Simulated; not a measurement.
# Pt5AsMnGa2Ge2Se2, PBE: a self-consistent calculation at fixed positions

Program: an electronic-structure code (development build), plane waves with its own PAW datasets. The cell is a stack of two films. It was generated, and needn't be a real material.

## Input

Lengths are in Å, energies in eV and positions fractional. Keys for the starting density, mixing and convergence are left out.

```yaml
crystal:
  lattice:
    - [7.522841, 0.098519, 0.167841]
    - [-0.068708, -5.391676, -0.064221]
    - [0.129573, 0.071091, 6.299471]
  atoms:
    - { symbol: Pt, position: [0.09552, 0.618902, 0.091735] }
    - { symbol: Pt, position: [0.071906, 0.060159, 0.085206] }
    - { symbol: Pt, position: [0.532965, 0.61485, 0.105942] }
    - { symbol: Pt, position: [0.506518, 0.086316, 0.116798] }
    - { symbol: Pt, position: [0.809363, 0.361333, 0.297943] }
    - { symbol: As, position: [0.29438, 0.329555, 0.297692] }
    - { symbol: Mn, position: [0.810762, 0.834933, 0.299364] }
    - { symbol: Ga, position: [0.750859, 0.066669, 0.553619] }
    - { symbol: Ga, position: [0.262959, 0.554172, 0.807409] }
    - { symbol: Ge, position: [0.97808, 0.799229, 0.648781] }
    - { symbol: Ge, position: [0.977677, 0.286072, 0.693329] }
    - { symbol: Se, position: [0.377467, 0.024859, 0.755293] }
    - { symbol: Se, position: [0.625407, 0.493627, 0.631183] }
kpoints:
  mp_grid: { grid: [3, 4, 3], shift: [0.0, 0.0, 0.0] }
magnetization:
  spin_polarized: false
scf:
  occupations: { method: fermi_dirac }
  lower_state_search: "off"
hamiltonian:
  pseudopotentials: { kind: paw }
  xc: pbe
basis:
  ecutwfc: 420
```

## Result

- Free energy: -98458.3163 eV per cell, -7573.7166 eV per atom (its zero depends on the PAW datasets)
- Energy extrapolated to zero smearing: -98458.1298 eV per cell
- Valence electrons: 206
- k-points at the start of the run: 19
- Spin: not polarised

Electrons near each atom are the smooth valence density's integral over a sphere (radii in Å: Pt 1.40, As 1.40, Mn 1.40, Ga 1.40, Ge 1.40, Se 1.40). The spheres may overlap, only waves up to 11 Å⁻¹ are summed, and the values aren't ionic charges.

| Atom | Electrons |
|---|---|
| Pt 1 | 17.27 |
| Pt 2 | 16.99 |
| Pt 3 | 16.88 |
| Pt 4 | 17.01 |
| Pt 5 | 17.03 |
| As 6 | 14.11 |
| Mn 7 | 14.82 |
| Ga 8 | 12.98 |
| Ga 9 | 12.33 |
| Ge 10 | 12.84 |
| Ge 11 | 12.91 |
| Se 12 | 14.89 |
| Se 13 | 14.90 |

Long-wave Fourier components of the smooth valence density, as its integral over the cell times exp(-iG·r), in electrons:

| h k l | d, Å | Re | Im |
|---|---|---|---|
| 1 0 0 | 7.516 | 6.85 | 6.44 |
| 0 0 1 | 6.294 | 10.4 | -16.5 |
| 0 1 0 | 5.389 | -4.19 | -8.49 |
| 1 0 1 | 4.929 | 5.54 | -34.7 |
| 1 0 -1 | 4.728 | -21.2 | -37.9 |
| 1 -1 0 | 4.433 | 5.58 | -2.49 |
| 1 1 0 | 4.329 | 2.26 | 8.75 |
| 0 1 -1 | 4.140 | 5.22 | 8.34 |
| 0 1 1 | 4.049 | -3.50 | 14.0 |
| 2 0 0 | 3.758 | 10.7 | 2.16 |
| 1 -1 1 | 3.700 | -5.70 | -13.0 |
| 1 1 1 | 3.577 | 5.25 | 5.50 |
| 1 1 -1 | 3.556 | -12.5 | -15.1 |
| 1 -1 -1 | 3.552 | -7.76 | 14.2 |

This state isn't known to be the ground state.
